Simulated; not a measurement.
# Re8, a composed functional: a self-consistent calculation at fixed positions

Program: an electronic-structure code (development build), plane waves with its own PAW datasets. The cell is strained, with displaced atoms. It was generated, and needn't be a real material.

## Input

Lengths are in Å, energies in eV and positions fractional. Keys for the starting density, mixing and convergence are left out.

```yaml
crystal:
  lattice:
    - [4.101642, 2.331224, -0.048529]
    - [-2.817697, 4.806674, 0.06853]
    - [-0.066849, 0.025297, 4.484609]
  atoms:
    - { symbol: Re, position: [0.145064, 0.23003, 0.238487] }
    - { symbol: Re, position: [0.192114, 0.776942, 0.247757] }
    - { symbol: Re, position: [0.637948, 0.008617, 0.233441] }
    - { symbol: Re, position: [0.659534, 0.497711, 0.229857] }
    - { symbol: Re, position: [0.327456, 0.499649, 0.786248] }
    - { symbol: Re, position: [0.332962, 0.995535, 0.7674] }
    - { symbol: Re, position: [0.823859, 0.2823, 0.757705] }
    - { symbol: Re, position: [0.821927, 0.722718, 0.806718] }
kpoints:
  mp_grid: { grid: [4, 3, 4], shift: [0.5, 0.5, 0.0] }
magnetization:
  spin_polarized: false
scf:
  occupations: { method: fermi_dirac, width: 0.1114 }
  lower_state_search: "off"
hamiltonian:
  pseudopotentials: { kind: paw }
  xc: { exchange: { rpbe: 0.61, rpw86: 0.39 }, correlation: pbe }
basis:
  ecutwfc: 420
```

## Result

- Free energy: -87237.3113 eV per cell, -10904.6639 eV per atom (its zero depends on the PAW datasets)
- Energy extrapolated to zero smearing: -87237.1940 eV per cell
- Valence electrons: 120
- k-points at the start of the run: 24
- Spin: not polarised

Electrons near each atom are the smooth valence density's integral over a sphere (radii in Å: Re 1.40). The spheres may overlap, only waves up to 11 Å⁻¹ are summed, and the values aren't ionic charges.

| Atom | Electrons |
|---|---|
| Re 1 | 14.07 |
| Re 2 | 14.14 |
| Re 3 | 14.13 |
| Re 4 | 14.19 |
| Re 5 | 14.10 |
| Re 6 | 14.07 |
| Re 7 | 14.12 |
| Re 8 | 14.18 |

Long-wave Fourier components of the smooth valence density, as its integral over the cell times exp(-iG·r), in electrons:

| h k l | d, Å | Re | Im |
|---|---|---|---|
| 0 1 0 | 5.570 | -0.99 | -0.54 |
| 1 0 0 | 4.717 | -3.49 | -0.90 |
| 0 0 1 | 4.483 | 12.0 | -0.90 |
| 1 -1 0 | 3.623 | -3.63 | -4.15 |
| 1 1 0 | 3.577 | 0.35 | -8.71 |
| 0 1 1 | 3.535 | -2.33 | -3.92 |
| 0 1 -1 | 3.451 | -1.48 | 8.28 |
| 1 0 -1 | 3.283 | 0.64 | 0.55 |
| 1 0 1 | 3.217 | -1.92 | 2.64 |
| 1 -1 -1 | 2.862 | 1.39 | 0.11 |
| 1 1 1 | 2.796 | -3.42 | -1.96 |
| 1 1 -1 | 2.795 | -0.76 | 3.44 |
| 0 2 0 | 2.785 | 1.69 | 0.96 |
| 1 -1 1 | 2.776 | 3.68 | -1.50 |

This state isn't known to be the ground state.
